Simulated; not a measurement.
# Ag2Hg3Ti2, PBEsol: a self-consistent calculation at fixed positions

Program: an electronic-structure code (development build), plane waves with its own PAW datasets. The cell is a crystal's, with a point defect. It was generated, and needn't be a real material.

## Input

Lengths are in Å, energies in eV and positions fractional. Keys for the starting density, mixing and convergence are left out.

```yaml
crystal:
  lattice:
    - [4.135742, 0.013579, -0.009665]
    - [0.013579, 4.155955, 0.040022]
    - [-0.018911, 0.078308, 8.102551]
  atoms:
    - { symbol: Ag, position: [0.022798, 0.992919, 0.961189] }
    - { symbol: Ag, position: [0.064796, 0.068569, 0.484862] }
    - { symbol: Hg, position: [0.934872, 0.538637, 0.746087] }
    - { symbol: Hg, position: [0.433408, 0.961813, 0.224959] }
    - { symbol: Hg, position: [0.483318, 0.956456, 0.736079] }
    - { symbol: Ti, position: [0.390993, 0.523877, 0.034617], spin: 1, spin_axis: [1.0, 0.0, 0.0] }
    - { symbol: Ti, position: [0.480848, 0.523768, 0.467022], spin: 1, spin_axis: [-0.5, 0.86602, 0.0] }
kpoints:
  mp_grid: { grid: [4, 4, 3], shift: [0.5, 0.5, 0.5] }
magnetization:
  noncollinear: true
  spin_orbit: false
scf:
  occupations: { method: gaussian, width: 0.026 }
hamiltonian:
  pseudopotentials: { kind: paw }
  xc: pbesol
basis:
  ecutwfc: 420
```

## Result

- Free energy: -60992.8716 eV per cell, -8713.2674 eV per atom (its zero depends on the PAW datasets)
- Energy extrapolated to zero smearing: -60992.8706 eV per cell
- Valence electrons: 122
- k-points at the start of the run: 24
- Spin: spinor wavefunctions
- Total spin moment of the cell: about (0.0, 1.2, 0.0) μB

Electrons near each atom are the smooth valence density's integral over a sphere (radii in Å: Ag 1.40, Hg 1.40, Ti 1.40). The spheres may overlap, only waves up to 11 Å⁻¹ are summed, and the values aren't ionic charges. The spin moments are the program's own, under a smooth weight round each atom that overlaps its neighbours', so an atom can show some of a neighbour's spin and they needn't add up to the total.

| Atom | Electrons | Spin moment (x, y, z), μB |
|---|---|---|
| Ag 1 | 18.34 | 0.00, 0.01, 0.00 |
| Ag 2 | 18.21 | 0.00, 0.03, 0.00 |
| Hg 3 | 18.84 | 0.00, 0.01, 0.00 |
| Hg 4 | 18.89 | 0.00, 0.03, 0.00 |
| Hg 5 | 18.86 | 0.00, 0.01, 0.00 |
| Ti 6 | 10.86 | 0.01, 0.19, 0.00 |
| Ti 7 | 10.70 | 0.01, 0.56, 0.00 |

Long-wave Fourier components of the smooth valence density, as its integral over the cell times exp(-iG·r), in electrons:

| h k l | d, Å | Re | Im |
|---|---|---|---|
| 0 0 1 | 8.101 | 0.35 | 16.7 |
| 0 1 0 | 4.155 | 26.1 | 8.57 |
| 1 0 0 | 4.136 | -2.14 | -16.7 |
| 0 0 2 | 4.051 | -0.69 | 1.54 |
| 0 1 1 | 3.727 | -1.86 | -1.63 |
| 1 0 -1 | 3.691 | 12.8 | -18.7 |
| 1 0 1 | 3.676 | -10.1 | 15.8 |
| 0 1 -1 | 3.669 | 6.42 | 15.0 |
| 1 1 0 | 2.941 | 0.66 | -21.2 |
| 0 1 2 | 2.929 | 0.62 | -8.73 |
| 1 -1 0 | 2.922 | 2.30 | -2.34 |
| 1 0 -2 | 2.901 | 23.0 | -22.5 |
| 1 0 2 | 2.887 | 20.5 | 2.18 |
| 0 1 -2 | 2.873 | -3.99 | -14.3 |

This state isn't known to be the ground state.
